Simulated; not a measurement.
# Te4O2K4Pb4, a composed functional: a self-consistent calculation at fixed positions

Program: an electronic-structure code (development build), plane waves with its own PAW datasets. The cell is a slab in vacuum. It was generated, and needn't be a real material.

## Input

Lengths are in Å, energies in eV and positions fractional. Keys for the starting density, mixing and convergence are left out.

```yaml
crystal:
  lattice:
    - [6.244474, 0.0, 0.0]
    - [3.100171, -5.176759, 0.0]
    - [0.0, 0.0, 24.582457]
  atoms:
    - { symbol: Te, position: [0.974434, 0.005974, 0.135831] }
    - { symbol: Te, position: [0.95609, 0.035261, 0.466847] }
    - { symbol: Te, position: [0.960713, 0.016083, 0.283795] }
    - { symbol: Te, position: [0.005202, 0.982187, 0.605463] }
    - { symbol: O, position: [0.032334, 0.979444, 0.206252] }
    - { symbol: O, position: [0.965463, 0.032538, 0.531562] }
    - { symbol: K, position: [0.319577, 0.324654, 0.211192] }
    - { symbol: K, position: [0.34551, 0.327405, 0.535686] }
    - { symbol: K, position: [0.663506, 0.708, 0.206978] }
    - { symbol: K, position: [0.643864, 0.696726, 0.542416] }
    - { symbol: Pb, position: [0.320327, 0.341877, 0.0494] }
    - { symbol: Pb, position: [0.306437, 0.344286, 0.365728] }
    - { symbol: Pb, position: [0.636553, 0.684944, 0.040221] }
    - { symbol: Pb, position: [0.656209, 0.691673, 0.37374] }
kpoints:
  mp_grid: { grid: [4, 4, 1], shift: [0.0, 0.5, 0.0] }
magnetization:
  spin_polarized: false
scf:
  occupations: { method: fermi_dirac }
  lower_state_search: "off"
hamiltonian:
  pseudopotentials: { kind: paw }
  xc:
    exchange: { pbe: { weight: 1.0, kappa: 1.255, mu: 0.1025 } }
    correlation: pbesol
basis:
  ecutwfc: 420
```

## Result

- Free energy: -81561.9696 eV per cell, -5825.8550 eV per atom (its zero depends on the PAW datasets)
- Energy extrapolated to zero smearing: -81561.7983 eV per cell
- Valence electrons: 168
- k-points at the start of the run: 8
- Spin: not polarised

Electrons near each atom are the smooth valence density's integral over a sphere (radii in Å: Te 1.40, O 0.95, K 1.40, Pb 1.40). The spheres may overlap, only waves up to 11 Å⁻¹ are summed, and the values aren't ionic charges.

| Atom | Electrons |
|---|---|
| Te 1 | 14.52 |
| Te 2 | 15.17 |
| Te 3 | 14.15 |
| Te 4 | 14.41 |
| O 5 | 5.90 |
| O 6 | 6.21 |
| K 7 | 7.81 |
| K 8 | 7.81 |
| K 9 | 7.81 |
| K 10 | 7.81 |
| Pb 11 | 11.85 |
| Pb 12 | 11.85 |
| Pb 13 | 11.85 |
| Pb 14 | 11.84 |

Long-wave Fourier components of the smooth valence density, as its integral over the cell times exp(-iG·r), in electrons:

| h k l | d, Å | Re | Im |
|---|---|---|---|
| 0 0 1 | 24.582 | -30.2 | -66.3 |
| 0 0 2 | 12.291 | 23.1 | -26.9 |
| 0 0 3 | 8.194 | -5.05 | 2.89 |
| 0 0 4 | 6.146 | 1.79 | -25.8 |
| 1 0 0 | 5.357 | 25.3 | 5.14 |
| 1 1 0 | 5.337 | 23.5 | 5.21 |
| 1 0 1 | 5.234 | -17.1 | -10.4 |
| 1 0 -1 | 5.234 | -20.6 | 1.48 |
| 1 1 1 | 5.216 | -14.5 | -3.52 |
| 1 1 -1 | 5.216 | -21.5 | 0.12 |
| 0 1 0 | 5.177 | 31.5 | -0.71 |
| 0 1 1 | 5.066 | -21.3 | -4.89 |
| 0 1 -1 | 5.066 | -17.4 | 10.1 |
| 0 0 5 | 4.917 | 16.0 | 0.47 |

This state isn't known to be the ground state.
